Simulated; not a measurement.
# BPrPd3, PBE: a self-consistent calculation at fixed positions

Program: an electronic-structure code (development build), plane waves with its own PAW datasets. The cell is strained, with displaced atoms. It was generated, and needn't be a real material.

## Input

Lengths are in Å, energies in eV and positions fractional. Keys for the starting density, mixing and convergence are left out.

```yaml
crystal:
  lattice:
    - [4.219129, 0.061715, -0.037396]
    - [0.061715, 4.262038, 0.046608]
    - [-0.037396, 0.046608, 4.244551]
  atoms:
    - { symbol: B, position: [0.468589, 0.504426, 0.477561] }
    - { symbol: Pr, position: [0.986705, 0.009285, 0.015693] }
    - { symbol: Pd, position: [0.985713, 0.520621, 0.519023] }
    - { symbol: Pd, position: [0.495814, 0.006101, 0.491598] }
    - { symbol: Pd, position: [0.500042, 0.495584, 0.006244] }
kpoints:
  mp_grid: { grid: [4, 4, 4], shift: [0.5, 0.5, 0.5] }
magnetization:
  spin_polarized: true
scf:
  occupations: { method: fermi_dirac }
hamiltonian:
  pseudopotentials: { kind: paw }
  xc: pbe
basis:
  ecutwfc: 420
```

## Result

- Free energy: -28011.3182 eV per cell, -5602.2636 eV per atom (its zero depends on the PAW datasets)
- Energy extrapolated to zero smearing: -28011.1938 eV per cell
- Valence electrons: 70
- k-points at the start of the run: 32
- Spin: collinear
- Total spin moment of the cell: about 2.2 μB

Electrons near each atom are the smooth valence density's integral over a sphere (radii in Å: B 1.15, Pr 1.40, Pd 1.40). The spheres may overlap, only waves up to 11 Å⁻¹ are summed, and the values aren't ionic charges. The spin moments are the program's own, from other spheres that don't overlap.

| Atom | Electrons | Spin moment, μB |
|---|---|---|
| B 1 | 3.26 | 0.00 |
| Pr 2 | 10.56 | 2.06 |
| Pd 3 | 17.59 | -0.01 |
| Pd 4 | 17.57 | -0.01 |
| Pd 5 | 17.60 | -0.01 |

Long-wave Fourier components of the smooth valence density, as its integral over the cell times exp(-iG·r), in electrons:

| h k l | d, Å | Re | Im |
|---|---|---|---|
| 0 1 0 | 4.260 | -8.01 | 0.48 |
| 0 0 1 | 4.243 | -8.02 | -0.73 |
| 1 0 0 | 4.217 | -8.14 | 1.19 |
| 1 1 0 | 3.042 | -4.68 | 1.34 |
| 0 1 1 | 3.040 | -5.11 | -3.67 |
| 1 0 -1 | 3.019 | -4.51 | -2.10 |
| 0 1 -1 | 2.973 | -4.64 | 0.14 |
| 1 0 1 | 2.964 | -4.80 | 2.12 |
| 1 -1 0 | 2.954 | -4.50 | -2.49 |
| 1 1 1 | 2.476 | 32.2 | -1.88 |
| 1 1 -1 | 2.469 | 32.1 | 1.27 |
| 1 -1 -1 | 2.457 | 31.4 | 4.31 |
| 1 -1 1 | 2.393 | 30.9 | 1.22 |
| 0 2 0 | 2.130 | 27.4 | -2.61 |

This state isn't known to be the ground state. An open f shell has many self-consistent states, and a run often ends in a higher one.
